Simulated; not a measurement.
# Au2ZnIn, a composed functional: a self-consistent calculation at fixed positions

Program: an electronic-structure code (development build), plane waves with its own PAW datasets. The cell is a known structure type with other elements put in, then strained and with its atoms displaced. It was generated, and needn't be a real material.

## Input

Lengths are in Å, energies in eV and positions fractional. Keys for the starting density, mixing and convergence are left out.

```yaml
crystal:
  lattice:
    - [0.003457, 3.417411, 3.446849]
    - [3.438182, 0.006085, 3.444221]
    - [3.43134, 3.407941, 0.012927]
  atoms:
    - { symbol: Au, position: [0.173467, 0.304345, 0.178712] }
    - { symbol: Au, position: [0.83489, 0.812523, 0.699393] }
    - { symbol: Zn, position: [0.418926, 0.522013, 0.618208] }
    - { symbol: In, position: [0.875206, 0.037331, 0.05989] }
kpoints:
  mp_grid: { grid: [5, 5, 5], shift: [0.5, 0.5, 0.0] }
magnetization:
  spin_polarized: false
scf:
  occupations: { method: fermi_dirac }
  lower_state_search: "off"
hamiltonian:
  pseudopotentials: { kind: paw }
  xc: { exchange: rpw86, correlation: lyp }
basis:
  ecutwfc: 420
```

## Result

- Free energy: -35419.1492 eV per cell, -8854.7873 eV per atom (its zero depends on the PAW datasets)
- Energy extrapolated to zero smearing: -35419.1271 eV per cell
- Valence electrons: 63
- k-points at the start of the run: 63
- Spin: not polarised

Electrons near each atom are the smooth valence density's integral over a sphere (radii in Å: Au 1.40, Zn 1.40, In 1.40). The spheres may overlap, only waves up to 11 Å⁻¹ are summed, and the values aren't ionic charges.

| Atom | Electrons |
|---|---|
| Au 1 | 18.01 |
| Au 2 | 18.00 |
| Zn 3 | 11.56 |
| In 4 | 11.60 |

Long-wave Fourier components of the smooth valence density, as its integral over the cell times exp(-iG·r), in electrons:

| h k l | d, Å | Re | Im |
|---|---|---|---|
| 1 1 1 | 3.966 | -15.9 | 5.24 |
| 1 0 0 | 3.961 | 12.0 | 1.46 |
| 0 1 0 | 3.957 | 0.16 | -1.09 |
| 0 0 1 | 3.946 | 3.25 | 3.78 |
| 1 1 0 | 3.439 | -5.18 | 16.3 |
| 0 1 1 | 3.433 | -13.3 | -12.2 |
| 1 0 1 | 3.410 | -4.03 | -6.39 |
| 1 2 1 | 2.433 | 26.7 | -9.60 |
| 2 1 1 | 2.427 | 19.2 | 5.67 |
| 1 0 -1 | 2.426 | 20.2 | 5.83 |
| 1 -1 0 | 2.420 | 24.6 | 15.1 |
| 1 1 2 | 2.418 | 22.8 | -2.50 |
| 0 1 -1 | 2.416 | 25.6 | -7.63 |
| 2 2 1 | 2.076 | 9.54 | -2.06 |

This state isn't known to be the ground state.
